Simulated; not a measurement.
# Cl4TmK2, PBE: a self-consistent calculation at fixed positions

Program: an electronic-structure code (development build), plane waves with its own PAW datasets. The cell is a known structure type with other elements put in, at an estimated volume. It was generated, and needn't be a real material.

## Input

Lengths are in Å, energies in eV and positions fractional. Keys for the starting density, mixing and convergence are left out.

```yaml
crystal:
  lattice:
    - [0.0, 5.264047, 0.0]
    - [5.264047, 0.0, 0.0]
    - [2.632023, 2.632023, -8.350691]
  atoms:
    - { symbol: Cl, position: [0.1586, 0.1586, 0.6828] }
    - { symbol: Cl, position: [0.8414, 0.8414, 0.3172] }
    - { symbol: Tm, position: [0.0, 0.0, 0.0] }
    - { symbol: K, position: [0.3554, 0.3554, 0.2892] }
    - { symbol: K, position: [0.6446, 0.6446, 0.7108] }
    - { symbol: Cl, position: [0.0, 0.5, 0.0] }
    - { symbol: Cl, position: [0.5, 0.0, 0.0] }
kpoints:
  mp_grid: { grid: [4, 4, 2], shift: [0.5, 0.5, 0.5] }
magnetization:
  spin_polarized: false
scf:
  occupations: { method: fermi_dirac }
  lower_state_search: "off"
hamiltonian:
  pseudopotentials: { kind: paw }
  xc: pbe
basis:
  ecutwfc: 420
```

## Result

- Free energy: -20319.3648 eV per cell, -2902.7664 eV per atom (its zero depends on the PAW datasets)
- Energy extrapolated to zero smearing: -20319.1811 eV per cell
- Valence electrons: 69
- k-points at the start of the run: 10
- Spin: not polarised

Electrons near each atom are the smooth valence density's integral over a sphere (radii in Å: Cl 1.28, Tm 1.40, K 1.40). The spheres may overlap, only waves up to 11 Å⁻¹ are summed, and the values aren't ionic charges.

| Atom | Electrons |
|---|---|
| Cl 1 | 6.23 |
| Cl 2 | 6.23 |
| Tm 3 | 21.03 |
| K 4 | 7.76 |
| K 5 | 7.76 |
| Cl 6 | 6.29 |
| Cl 7 | 6.29 |

Long-wave Fourier components of the smooth valence density, as its integral over the cell times exp(-iG·r), in electrons:

| h k l | d, Å | Re | Im |
|---|---|---|---|
| 0 0 1 | 8.351 | 25.2 | 0.00 |
| 0 1 0 | 5.021 | 17.2 | 0.00 |
| 0 1 1 | 5.021 | 17.2 | 0.00 |
| 1 0 0 | 5.021 | 17.2 | 0.00 |
| 1 0 1 | 5.021 | 17.2 | 0.00 |
| 0 0 2 | 4.175 | 10.5 | 0.00 |
| 0 1 2 | 3.825 | 19.5 | 0.00 |
| 0 1 -1 | 3.825 | 19.5 | 0.00 |
| 1 0 2 | 3.825 | 19.5 | 0.00 |
| 1 0 -1 | 3.825 | 19.5 | 0.00 |
| 1 1 1 | 3.722 | 29.5 | 0.00 |
| 1 -1 0 | 3.722 | 29.5 | 0.00 |
| 1 1 2 | 3.400 | 2.47 | 0.00 |
| 1 1 0 | 3.400 | 2.47 | 0.00 |

This state isn't known to be the ground state.
